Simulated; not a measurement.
# TiCs2Cl6, r2SCAN: a self-consistent calculation at fixed positions

Program: an electronic-structure code (development build), plane waves with its own PAW datasets. The cell is strained, with displaced atoms. It was generated, and needn't be a real material.

## Input

Lengths are in Å, energies in eV and positions fractional. Keys for the starting density, mixing and convergence are left out.

```yaml
crystal:
  lattice:
    - [0.036844, 5.001938, 5.153545]
    - [5.275508, -0.109484, 5.299872]
    - [5.260942, 5.133698, -0.094917]
  atoms:
    - { symbol: Ti, position: [0.004366, 0.003706, 0.979358] }
    - { symbol: Cs, position: [0.275447, 0.199095, 0.257348] }
    - { symbol: Cs, position: [0.727002, 0.748627, 0.774958] }
    - { symbol: Cl, position: [0.744415, 0.212514, 0.232215] }
    - { symbol: Cl, position: [0.228813, 0.768397, 0.235523] }
    - { symbol: Cl, position: [0.269573, 0.740049, 0.758391] }
    - { symbol: Cl, position: [0.767229, 0.224927, 0.746133] }
    - { symbol: Cl, position: [0.194969, 0.229159, 0.773317] }
    - { symbol: Cl, position: [0.774273, 0.767165, 0.230141] }
kpoints:
  mp_grid: { grid: [3, 3, 3], shift: [0.5, 0.0, 0.5] }
magnetization:
  spin_polarized: false
scf:
  occupations: { method: fermi_dirac }
  lower_state_search: "off"
hamiltonian:
  pseudopotentials: { kind: paw }
  xc: r2scan
basis:
  ecutwfc: 500
```

## Result

- Free energy: -20396.1630 eV per cell, -2266.2403 eV per atom (its zero depends on the PAW datasets)
- Energy extrapolated to zero smearing: -20396.1629 eV per cell
- Valence electrons: 72
- k-points at the start of the run: 14
- Spin: not polarised

Electrons near each atom are the smooth valence density's integral over a sphere (radii in Å: Ti 1.40, Cs 1.40, Cl 1.28). The spheres may overlap, only waves up to 11 Å⁻¹ are summed, and the values aren't ionic charges.

| Atom | Electrons |
|---|---|
| Ti 1 | 10.80 |
| Cs 2 | 6.68 |
| Cs 3 | 6.68 |
| Cl 4 | 6.21 |
| Cl 5 | 6.20 |
| Cl 6 | 6.19 |
| Cl 7 | 6.21 |
| Cl 8 | 6.27 |
| Cl 9 | 6.21 |

Long-wave Fourier components of the smooth valence density, as the integral over the cell of the density times exp(-iG·r), in electrons:

| h k l | d, Å | Re | Im |
|---|---|---|---|
| 0 1 0 | 6.124 | 16.2 | 0.44 |
| 0 0 1 | 6.103 | 13.8 | 1.15 |
| 1 1 1 | 5.954 | 15.1 | 1.52 |
| 1 0 0 | 5.898 | 11.4 | 0.14 |
| 1 1 0 | 5.270 | 9.78 | -1.96 |
| 0 1 1 | 5.250 | 9.36 | -0.81 |
| 1 0 1 | 5.118 | 8.88 | 2.26 |
| 0 1 -1 | 3.760 | 7.67 | 2.19 |
| 1 2 1 | 3.738 | 8.63 | -0.06 |
| 1 0 -1 | 3.701 | 7.95 | -1.13 |
| 1 1 2 | 3.673 | 7.91 | -0.65 |
| 1 -1 0 | 3.656 | 7.31 | 1.15 |
| 2 1 1 | 3.589 | 8.12 | -0.84 |
| 1 2 0 | 3.217 | 5.78 | -0.85 |

This state isn't known to be the ground state.
